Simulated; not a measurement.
# Ce3Pd3Mg3, r2SCAN: a self-consistent calculation at fixed positions

Program: an electronic-structure code (development build), plane waves with its own PAW datasets. The cell is strained, with displaced atoms. It was generated, and needn't be a real material.

## Input

Lengths are in Å, energies in eV and positions fractional. Keys for the starting density, mixing and convergence are left out.

```yaml
crystal:
  lattice:
    - [4.084648, 6.964503, -0.098646]
    - [-3.677567, 6.729475, 0.24962]
    - [-0.186261, 0.046618, 4.053976]
  atoms:
    - { symbol: Ce, position: [0.598685, 0.400257, 0.466564] }
    - { symbol: Ce, position: [0.430319, 0.972024, 0.520016] }
    - { symbol: Ce, position: [0.992433, 0.595164, 0.537473] }
    - { symbol: Pd, position: [0.98843, 0.001423, 0.528914] }
    - { symbol: Mg, position: [0.180628, 0.815769, 0.020085] }
    - { symbol: Mg, position: [0.748161, 0.962388, 0.063706] }
    - { symbol: Mg, position: [0.96807, 0.294087, 0.032326] }
    - { symbol: Pd, position: [0.328199, 0.330497, 0.044393] }
    - { symbol: Pd, position: [0.655141, 0.693463, 0.002962] }
kpoints:
  mp_grid: { grid: [3, 3, 5], shift: [0.5, 0.5, 0.5] }
magnetization:
  spin_polarized: false
scf:
  occupations: { method: fermi_dirac }
  lower_state_search: standard
hamiltonian:
  pseudopotentials: { kind: paw }
  xc: r2scan
basis:
  ecutwfc: 500
```

## Result

- Free energy: -46508.9716 eV per cell, -5167.6635 eV per atom (its zero depends on the PAW datasets)
- Energy extrapolated to zero smearing: -46508.6384 eV per cell
- Valence electrons: 120
- k-points at the start of the run: 23
- Spin: not polarised

Electrons near each atom are the smooth valence density's integral over a sphere (radii in Å: Ce 1.40, Pd 1.40, Mg 1.40). The spheres may overlap, only waves up to 11 Å⁻¹ are summed, and the values aren't ionic charges.

| Atom | Electrons |
|---|---|
| Ce 1 | 9.24 |
| Ce 2 | 9.34 |
| Ce 3 | 9.30 |
| Pd 4 | 17.38 |
| Mg 5 | 9.12 |
| Mg 6 | 9.11 |
| Mg 7 | 9.00 |
| Pd 8 | 17.26 |
| Pd 9 | 17.47 |

Long-wave Fourier components of the smooth valence density, as its integral over the cell times exp(-iG·r), in electrons:

| h k l | d, Å | Re | Im |
|---|---|---|---|
| 1 0 0 | 6.912 | 5.18 | 4.99 |
| 1 1 0 | 6.836 | -2.38 | 1.01 |
| 0 1 0 | 6.556 | 6.57 | 4.06 |
| 0 0 1 | 4.040 | 17.1 | -6.35 |
| 2 1 0 | 4.036 | 30.8 | -1.51 |
| 1 -1 0 | 3.864 | 24.5 | 1.80 |
| 1 2 0 | 3.824 | 25.6 | 1.03 |
| 1 0 -1 | 3.597 | -12.0 | -4.81 |
| 0 1 1 | 3.588 | -16.8 | 3.88 |
| 1 1 1 | 3.520 | -14.5 | 0.44 |
| 2 0 0 | 3.456 | 6.40 | -2.84 |
| 1 1 -1 | 3.438 | -21.8 | -2.50 |
| 2 2 0 | 3.418 | 6.65 | 0.31 |
| 1 0 1 | 3.389 | -11.2 | 3.22 |

This state isn't known to be the ground state.
